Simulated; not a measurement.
# Pd3Tl3Y3, PBE: a self-consistent calculation at fixed positions

Program: an electronic-structure code (development build), plane waves with its own PAW datasets. The cell is strained, with displaced atoms. It was generated, and needn't be a real material.

## Input

Lengths are in Å, energies in eV and positions fractional. Keys for the starting density, mixing and convergence are left out.

```yaml
crystal:
  lattice:
    - [3.951521, 6.865948, -0.026394]
    - [-3.93094, 6.854065, -0.037712]
    - [0.005479, -0.017918, 3.798648]
  atoms:
    - { symbol: Pd, position: [0.998604, 0.018487, 0.502607] }
    - { symbol: Tl, position: [0.212055, 0.771768, 0.998107] }
    - { symbol: Tl, position: [0.76971, 0.979258, 0.073835] }
    - { symbol: Tl, position: [0.977032, 0.245602, 0.065316] }
    - { symbol: Pd, position: [0.338772, 0.342785, 0.999629] }
    - { symbol: Pd, position: [0.663551, 0.664413, 0.013812] }
    - { symbol: "Y", position: [0.584395, 0.416197, 0.491895] }
    - { symbol: "Y", position: [0.424712, 0.998352, 0.452099] }
    - { symbol: "Y", position: [0.001856, 0.581535, 0.47969] }
kpoints:
  mp_grid: { grid: [3, 3, 5], shift: [0.5, 0.5, 0.0] }
magnetization:
  spin_polarized: false
scf:
  occupations: { method: fermi_dirac }
  lower_state_search: "off"
hamiltonian:
  pseudopotentials: { kind: paw }
  xc: pbe
basis:
  ecutwfc: 420
```

## Result

- Free energy: -66801.2292 eV per cell, -7422.3588 eV per atom (its zero depends on the PAW datasets)
- Energy extrapolated to zero smearing: -66801.1226 eV per cell
- Valence electrons: 126
- k-points at the start of the run: 23
- Spin: not polarised

Electrons near each atom are the smooth valence density's integral over a sphere (radii in Å: Pd 1.40, Tl 1.40, Y 1.40). The spheres may overlap, only waves up to 11 Å⁻¹ are summed, and the values aren't ionic charges.

| Atom | Electrons |
|---|---|
| Pd 1 | 17.67 |
| Tl 2 | 11.47 |
| Tl 3 | 11.48 |
| Tl 4 | 11.56 |
| Pd 5 | 17.26 |
| Pd 6 | 17.28 |
| Y 7 | 8.81 |
| Y 8 | 8.80 |
| Y 9 | 8.81 |

Long-wave Fourier components of the smooth valence density, as its integral over the cell times exp(-iG·r), in electrons:

| h k l | d, Å | Re | Im |
|---|---|---|---|
| 1 1 0 | 6.860 | 7.96 | 0.29 |
| 1 0 0 | 6.844 | 7.57 | 2.49 |
| 0 1 0 | 6.826 | 5.13 | -0.16 |
| 2 1 0 | 3.961 | 30.7 | -5.64 |
| 1 2 0 | 3.950 | 23.2 | -1.17 |
| 1 -1 0 | 3.941 | 25.8 | 4.04 |
| 0 0 1 | 3.799 | 18.3 | -11.3 |
| 2 2 0 | 3.430 | 1.76 | -3.33 |
| 2 0 0 | 3.422 | 6.49 | 0.41 |
| 0 2 0 | 3.413 | 5.46 | 1.47 |
| 1 1 -1 | 3.336 | -9.86 | -0.04 |
| 0 1 -1 | 3.329 | -11.9 | 6.77 |
| 1 0 -1 | 3.324 | -16.3 | 1.55 |
| 1 0 1 | 3.318 | -7.71 | -1.66 |

This state isn't known to be the ground state.
